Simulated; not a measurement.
# CeCr2Si2, LDA with spin-orbit coupling: a self-consistent calculation at fixed positions

Program: an electronic-structure code (development build), plane waves with its own PAW datasets. The cell is a known structure type with other elements put in, at an estimated volume. It was generated, and needn't be a real material.

## Input

Lengths are in Å, energies in eV and positions fractional. Keys for the starting density, mixing and convergence are left out.

```yaml
crystal:
  lattice:
    - [0.0, 4.083318, 0.0]
    - [4.083318, 0.0, 0.0]
    - [2.041659, 2.041659, -4.923297]
  atoms:
    - { symbol: Ce, position: [0.0, 0.0, 0.0], spin: 1, spin_axis: [0.35771, 0.35771, -0.8626] }
    - { symbol: Cr, position: [0.75, 0.25, 0.5], spin: -3, spin_axis: [0.35771, 0.35771, -0.8626] }
    - { symbol: Cr, position: [0.25, 0.75, 0.5], spin: 3, spin_axis: [0.35771, 0.35771, -0.8626] }
    - { symbol: Si, position: [0.375, 0.375, 0.25] }
    - { symbol: Si, position: [0.625, 0.625, 0.75] }
kpoints:
  mp_grid: { grid: [5, 5, 4], shift: [0.0, 0.0, 0.5] }
magnetization:
  noncollinear: true
  spin_orbit: true
scf:
  occupations: { method: fermi_dirac }
hamiltonian:
  pseudopotentials: { kind: paw_fr }
  xc: lda
basis:
  ecutwfc: 420
```

## Result

- Free energy: -14268.6147 eV per cell, -2853.7229 eV per atom (its zero depends on the PAW datasets)
- Energy extrapolated to zero smearing: -14268.5089 eV per cell
- Valence electrons: 48
- k-points at the start of the run: 60
- Spin: spinor wavefunctions
- Total spin moment of the cell: about (0.0, 0.0, 0.0) μB

Electrons near each atom are the smooth valence density's integral over a sphere (radii in Å: Ce 1.40, Cr 1.40, Si 1.40). The spheres may overlap, only waves up to 11 Å⁻¹ are summed, and the values aren't ionic charges. The spin moments are the program's own, under a smooth weight round each atom that overlaps its neighbours', so an atom can show some of a neighbour's spin and they needn't add up to the total.

| Atom | Electrons | Spin moment (x, y, z), μB |
|---|---|---|
| Ce 1 | 9.37 | 0.00, 0.00, 0.00 |
| Cr 2 | 13.69 | -0.09, -0.09, 1.61 |
| Cr 3 | 13.69 | 0.09, 0.09, -1.61 |
| Si 4 | 3.82 | 0.00, 0.00, 0.00 |
| Si 5 | 3.82 | 0.00, 0.00, 0.00 |

Long-wave Fourier components of the smooth valence density, as its integral over the cell times exp(-iG·r), in electrons:

| h k l | d, Å | Re | Im |
|---|---|---|---|
| 0 0 1 | 4.923 | -15.7 | 0.00 |
| 0 1 0 | 3.772 | 3.75 | 0.00 |
| 0 1 1 | 3.772 | 3.75 | 0.00 |
| 1 0 0 | 3.772 | 3.75 | 0.00 |
| 1 0 1 | 3.772 | 3.75 | 0.00 |
| 1 1 1 | 2.887 | -12.1 | 0.00 |
| 1 -1 0 | 2.887 | -12.1 | 0.00 |
| 0 1 2 | 2.558 | 4.21 | 0.00 |
| 0 1 -1 | 2.558 | 4.21 | 0.00 |
| 1 0 2 | 2.558 | 4.21 | 0.00 |
| 1 0 -1 | 2.558 | 4.21 | 0.00 |
| 1 1 0 | 2.491 | 19.3 | 0.00 |
| 1 1 2 | 2.491 | 19.3 | 0.00 |
| 1 -1 1 | 2.491 | 19.3 | 0.00 |

This state isn't known to be the ground state. An open f shell has many self-consistent states, and a run often ends in a higher one.
